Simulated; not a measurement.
# Ta4S8Sn4, r2SCAN: a self-consistent calculation at fixed positions

Program: an electronic-structure code (development build), plane waves with its own PAW datasets. The cell is a slab in vacuum. It was generated, and needn't be a real material.

## Input

Lengths are in Å, energies in eV and positions fractional. Keys for the starting density, mixing and convergence are left out.

```yaml
crystal:
  lattice:
    - [3.316088, 0.0, 0.0]
    - [0.005251, 17.484294, 0.0]
    - [0.0, 0.0, 12.931361]
  atoms:
    - { symbol: Ta, position: [0.366682, 0.244657, 0.053849] }
    - { symbol: Ta, position: [0.876218, 0.253611, 0.25323] }
    - { symbol: Ta, position: [0.935217, 0.762962, 0.119803] }
    - { symbol: Ta, position: [0.4164, 0.75389, 0.32773] }
    - { symbol: S, position: [0.471932, 0.145295, 0.17201] }
    - { symbol: S, position: [0.918385, 0.158782, 0.406185] }
    - { symbol: S, position: [0.409904, 0.657423, 0.173116] }
    - { symbol: S, position: [0.835991, 0.652097, 0.425101] }
    - { symbol: S, position: [0.380152, 0.346912, 0.186213] }
    - { symbol: S, position: [0.904089, 0.333013, 0.389532] }
    - { symbol: S, position: [0.480849, 0.831549, 0.186467] }
    - { symbol: S, position: [0.941576, 0.852101, 0.421453] }
    - { symbol: Sn, position: [0.425011, 0.018439, 0.168142] }
    - { symbol: Sn, position: [0.842109, 0.000389, 0.42385] }
    - { symbol: Sn, position: [0.384765, 0.488783, 0.185054] }
    - { symbol: Sn, position: [0.927536, 0.484105, 0.431567] }
kpoints:
  mp_grid: { grid: [5, 1, 1], shift: [0.0, 0.5, 0.0] }
magnetization:
  spin_polarized: false
scf:
  occupations: { method: fermi_dirac }
  lower_state_search: "off"
hamiltonian:
  pseudopotentials: { kind: paw }
  xc: r2scan
basis:
  ecutwfc: 500
```

## Result

- Free energy: -71176.6904 eV per cell, -4448.5431 eV per atom (its zero depends on the PAW datasets)
- Energy extrapolated to zero smearing: -71176.5141 eV per cell
- Valence electrons: 156
- k-points at the start of the run: 3
- Spin: not polarised

Electrons near each atom are the smooth valence density's integral over a sphere (radii in Å: Ta 1.40, S 1.32, Sn 1.40). The spheres may overlap, only waves up to 11 Å⁻¹ are summed, and the values aren't ionic charges.

| Atom | Electrons |
|---|---|
| Ta 1 | 11.05 |
| Ta 2 | 11.31 |
| Ta 3 | 11.50 |
| Ta 4 | 11.01 |
| S 5 | 5.68 |
| S 6 | 5.10 |
| S 7 | 5.37 |
| S 8 | 5.17 |
| S 9 | 5.59 |
| S 10 | 5.38 |
| S 11 | 6.01 |
| S 12 | 5.28 |
| Sn 13 | 12.27 |
| Sn 14 | 12.01 |
| Sn 15 | 12.10 |
| Sn 16 | 12.00 |

Long-wave Fourier components of the smooth valence density, as its integral over the cell times exp(-iG·r), in electrons:

| h k l | d, Å | Re | Im |
|---|---|---|---|
| 0 1 0 | 17.484 | 1.74 | -3.94 |
| 0 0 1 | 12.931 | -7.37 | -105 |
| 0 1 1 | 10.397 | 0.96 | -8.73 |
| 0 1 -1 | 10.397 | 2.93 | -7.50 |
| 0 2 0 | 8.742 | -12.7 | 2.81 |
| 0 2 1 | 7.242 | -18.4 | 8.41 |
| 0 2 -1 | 7.242 | -23.2 | -14.4 |
| 0 0 2 | 6.466 | -11.6 | -6.20 |
| 0 1 2 | 6.064 | -1.33 | -2.12 |
| 0 1 -2 | 6.064 | 5.80 | 0.61 |
| 0 3 0 | 5.828 | -3.19 | -9.73 |
| 0 3 1 | 5.313 | -11.8 | 5.70 |
| 0 3 -1 | 5.313 | 8.70 | 2.54 |
| 0 2 2 | 5.198 | 5.81 | 5.30 |

This state isn't known to be the ground state.
